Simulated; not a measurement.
# Cl4S4Hg6, r2SCAN: a self-consistent calculation at fixed positions

Program: an electronic-structure code (development build), plane waves with its own PAW datasets. The cell is strained, with displaced atoms. It was generated, and needn't be a real material.

## Input

Lengths are in Å, energies in eV and positions fractional. Keys for the starting density, mixing and convergence are left out.

```yaml
crystal:
  lattice:
    - [-4.269534, 4.337844, 4.409598]
    - [4.362994, -4.361644, 4.526859]
    - [4.499797, 4.591908, -4.433399]
  atoms:
    - { symbol: Cl, position: [0.03882, 0.039866, 0.043272] }
    - { symbol: Cl, position: [0.499016, 0.003776, 0.456739] }
    - { symbol: Cl, position: [0.463927, 0.504354, 0.004067] }
    - { symbol: Cl, position: [0.000433, 0.4533, 0.498687] }
    - { symbol: S, position: [0.539697, 0.539721, 0.53554] }
    - { symbol: S, position: [0.512843, 0.001964, 0.969057] }
    - { symbol: S, position: [0.962016, 0.500313, 0.000422] }
    - { symbol: S, position: [0.995057, 0.965193, 0.497651] }
    - { symbol: Hg, position: [0.250135, 0.543141, 0.295042] }
    - { symbol: Hg, position: [0.747116, 0.948589, 0.203856] }
    - { symbol: Hg, position: [0.296467, 0.2543, 0.547246] }
    - { symbol: Hg, position: [0.206111, 0.749055, 0.956048] }
    - { symbol: Hg, position: [0.543588, 0.29811, 0.256661] }
    - { symbol: Hg, position: [0.951496, 0.203904, 0.751669] }
kpoints:
  mp_grid: { grid: [3, 3, 3], shift: [0.5, 0.5, 0.0] }
magnetization:
  spin_polarized: false
scf:
  occupations: { method: fermi_dirac }
  lower_state_search: "off"
hamiltonian:
  pseudopotentials: { kind: paw }
  xc: r2scan
basis:
  ecutwfc: 500
```

## Result

- Free energy: -90931.5032 eV per cell, -6495.1074 eV per atom (its zero depends on the PAW datasets)
- Energy extrapolated to zero smearing: -90931.5032 eV per cell
- Valence electrons: 172
- k-points at the start of the run: 14
- Spin: not polarised

Electrons near each atom are the smooth valence density's integral over a sphere (radii in Å: Cl 1.28, S 1.32, Hg 1.40). The spheres may overlap, only waves up to 11 Å⁻¹ are summed, and the values aren't ionic charges.

| Atom | Electrons |
|---|---|
| Cl 1 | 6.21 |
| Cl 2 | 6.21 |
| Cl 3 | 6.20 |
| Cl 4 | 6.20 |
| S 5 | 5.41 |
| S 6 | 5.36 |
| S 7 | 5.37 |
| S 8 | 5.39 |
| Hg 9 | 18.58 |
| Hg 10 | 18.65 |
| Hg 11 | 18.56 |
| Hg 12 | 18.56 |
| Hg 13 | 18.60 |
| Hg 14 | 18.61 |

Long-wave Fourier components of the smooth valence density, as the integral over the cell of the density times exp(-iG·r), in electrons:

| h k l | d, Å | Re | Im |
|---|---|---|---|
| 0 0 1 | 6.453 | -0.31 | -25.5 |
| 0 1 0 | 6.356 | -0.95 | -24.5 |
| 0 1 -1 | 6.332 | -0.15 | 25.7 |
| 1 0 0 | 6.293 | -0.76 | -23.8 |
| 1 0 -1 | 6.223 | 1.25 | -24.8 |
| 1 -1 0 | 6.127 | 0.96 | 25.7 |
| 1 1 -1 | 4.467 | -22.3 | -1.85 |
| 1 -1 1 | 4.460 | -23.0 | -0.07 |
| 1 -1 -1 | 4.426 | -22.5 | 1.72 |
| 0 1 1 | 3.712 | 15.7 | 33.4 |
| 1 0 1 | 3.709 | 14.6 | 32.5 |
| 0 1 -2 | 3.697 | 12.7 | 32.0 |
| 1 1 0 | 3.692 | 14.2 | 32.4 |
| 1 0 -2 | 3.666 | -13.4 | -30.8 |

This state isn't known to be the ground state.
